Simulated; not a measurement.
# BiRh3, PBE0: a self-consistent calculation at fixed positions

Program: an electronic-structure code (development build), plane waves with its own PAW datasets. The cell is a known structure type with other elements put in, at an estimated volume. It was generated, and needn't be a real material.

## Input

Lengths are in Å, energies in eV and positions fractional. Keys for the starting density, mixing and convergence are left out.

```yaml
crystal:
  lattice:
    - [0.0, 4.16675049, 0.0]
    - [4.16675049, 0.0, 0.0]
    - [2.08337474, 2.08337474, -3.76726084]
  atoms:
    - { symbol: Bi, position: [0.0, 0.0, 0.0] }
    - { symbol: Rh, position: [0.75, 0.25, 0.5], spin: 1.0 }
    - { symbol: Rh, position: [0.25, 0.75, 0.5], spin: 1.0 }
    - { symbol: Rh, position: [0.5, 0.5, 0.0], spin: 1.0 }
kpoints:
  mp_grid: { grid: [5, 5, 5], shift: [0, 0, 0] }
magnetization:
  spin_polarized: true
scf:
  occupations: { method: fermi_dirac, width: 0.1261 }
hamiltonian:
  pseudopotentials: { kind: paw }
  xc: pbe0
basis:
  ecutwfc: 420
```

## Result

- Free energy: -31610.2409 eV per cell, -7902.5602 eV per atom (its zero depends on the PAW datasets)
- Energy extrapolated to zero smearing: -31610.2280 eV per cell
- Valence electrons: 66
- k-points at the start of the run: 18
- Spin: collinear
- Total spin moment of the cell: about 1.9 μB

Electrons near each atom are the smooth valence density's integral over a sphere (radii in Å: Bi 1.40, Rh 1.40). The spheres may overlap, only waves up to 11 Å⁻¹ are summed, and the values aren't ionic charges. The spin moments are the program's own, from other spheres that don't overlap.

| Atom | Electrons | Spin moment, μB |
|---|---|---|
| Bi 1 | 12.96 | -0.04 |
| Rh 2 | 16.32 | 0.50 |
| Rh 3 | 16.32 | 0.50 |
| Rh 4 | 16.22 | 1.06 |

Long-wave Fourier components of the smooth valence density, as its integral over the cell times exp(-iG·r), in electrons:

| h k l | d, Å | Re | Im |
|---|---|---|---|
| 0 0 1 | 3.767 | -2.96 | 0.00 |
| 0 1 0 | 3.646 | -2.90 | 0.00 |
| 0 1 1 | 3.646 | -2.90 | 0.00 |
| 1 0 0 | 3.646 | -2.90 | 0.00 |
| 1 0 1 | 3.646 | -2.90 | 0.00 |
| 1 1 1 | 2.946 | -2.89 | 0.00 |
| 1 -1 0 | 2.946 | -2.89 | 0.00 |
| 1 1 0 | 2.321 | 30.3 | 0.00 |
| 1 1 2 | 2.321 | 30.3 | 0.00 |
| 1 -1 1 | 2.321 | 30.3 | 0.00 |
| 1 -1 -1 | 2.321 | 30.3 | 0.00 |
| 0 1 -1 | 2.151 | -2.46 | 0.00 |
| 1 0 2 | 2.151 | -2.46 | 0.00 |
| 0 1 2 | 2.151 | -2.46 | 0.00 |

This state isn't known to be the ground state.
